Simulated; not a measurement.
# P2Sr3O8, r2SCAN: a self-consistent calculation at fixed positions

Program: an electronic-structure code (development build), plane waves with its own PAW datasets. The cell is strained, with displaced atoms. It was generated, and needn't be a real material.

## Input

Lengths are in Å, energies in eV and positions fractional. Keys for the starting density, mixing and convergence are left out.

```yaml
crystal:
  lattice:
    - [2.043848, -5.062701, 0.012774]
    - [2.022837, -2.128255, -4.504328]
    - [7.268413, -0.088629, -0.022828]
  atoms:
    - { symbol: P, position: [0.583321, 0.559059, 0.253667] }
    - { symbol: P, position: [0.394746, 0.437612, 0.754815] }
    - { symbol: Sr, position: [0.004868, 0.012186, 0.003093] }
    - { symbol: O, position: [0.714492, 0.23091, 0.313079] }
    - { symbol: O, position: [0.702828, 0.712793, 0.338612] }
    - { symbol: O, position: [0.239357, 0.697873, 0.299912] }
    - { symbol: O, position: [0.273785, 0.751448, 0.691632] }
    - { symbol: O, position: [0.726755, 0.275145, 0.684556] }
    - { symbol: O, position: [0.237805, 0.306792, 0.698308] }
    - { symbol: O, position: [0.672192, 0.63698, 0.023342] }
    - { symbol: O, position: [0.306956, 0.311121, 0.011248] }
    - { symbol: Sr, position: [0.793763, 0.756565, 0.634276] }
    - { symbol: Sr, position: [0.192897, 0.20619, 0.379002] }
kpoints:
  mp_grid: { grid: [4, 4, 3], shift: [0.0, 0.0, 0.0] }
magnetization:
  spin_polarized: false
scf:
  occupations: { method: fermi_dirac, width: 0.0954 }
  lower_state_search: "off"
hamiltonian:
  pseudopotentials: { kind: paw }
  xc: r2scan
basis:
  ecutwfc: 500
```

## Result

- Free energy: -16750.5818 eV per cell, -1288.5063 eV per atom (its zero depends on the PAW datasets)
- Energy extrapolated to zero smearing: -16750.5818 eV per cell
- Valence electrons: 88
- k-points at the start of the run: 26
- Spin: not polarised

Electrons near each atom are the smooth valence density's integral over a sphere (radii in Å: P 1.39, Sr 1.40, O 0.95). The spheres may overlap, only waves up to 11 Å⁻¹ are summed, and the values aren't ionic charges.

| Atom | Electrons |
|---|---|
| P 1 | 9.68 |
| P 2 | 9.78 |
| Sr 3 | 8.01 |
| O 4 | 6.01 |
| O 5 | 5.83 |
| O 6 | 5.91 |
| O 7 | 6.08 |
| O 8 | 5.95 |
| O 9 | 5.93 |
| O 10 | 5.97 |
| O 11 | 5.79 |
| Sr 12 | 8.07 |
| Sr 13 | 8.07 |

Long-wave Fourier components of the smooth valence density, as the integral over the cell of the density times exp(-iG·r), in electrons:

| h k l | d, Å | Re | Im |
|---|---|---|---|
| 0 0 1 | 6.516 | -4.81 | -0.58 |
| 1 1 1 | 4.584 | -3.30 | -1.96 |
| 1 0 0 | 4.571 | -1.86 | -0.99 |
| 0 1 0 | 4.506 | -7.14 | -1.28 |
| 1 0 1 | 4.254 | 4.54 | -0.59 |
| 1 1 0 | 4.214 | 2.84 | -1.89 |
| 0 1 1 | 4.201 | 3.41 | -2.58 |
| 1 1 2 | 3.411 | -5.94 | -4.42 |
| 1 0 -1 | 3.380 | -3.13 | -2.99 |
| 0 1 -1 | 3.353 | -1.60 | -0.86 |
| 0 0 2 | 3.258 | -9.31 | -1.18 |
| 1 0 2 | 3.018 | 7.69 | 1.43 |
| 0 1 2 | 2.999 | 9.26 | 0.79 |
| 1 1 -1 | 2.986 | 7.46 | 0.37 |

This state isn't known to be the ground state.
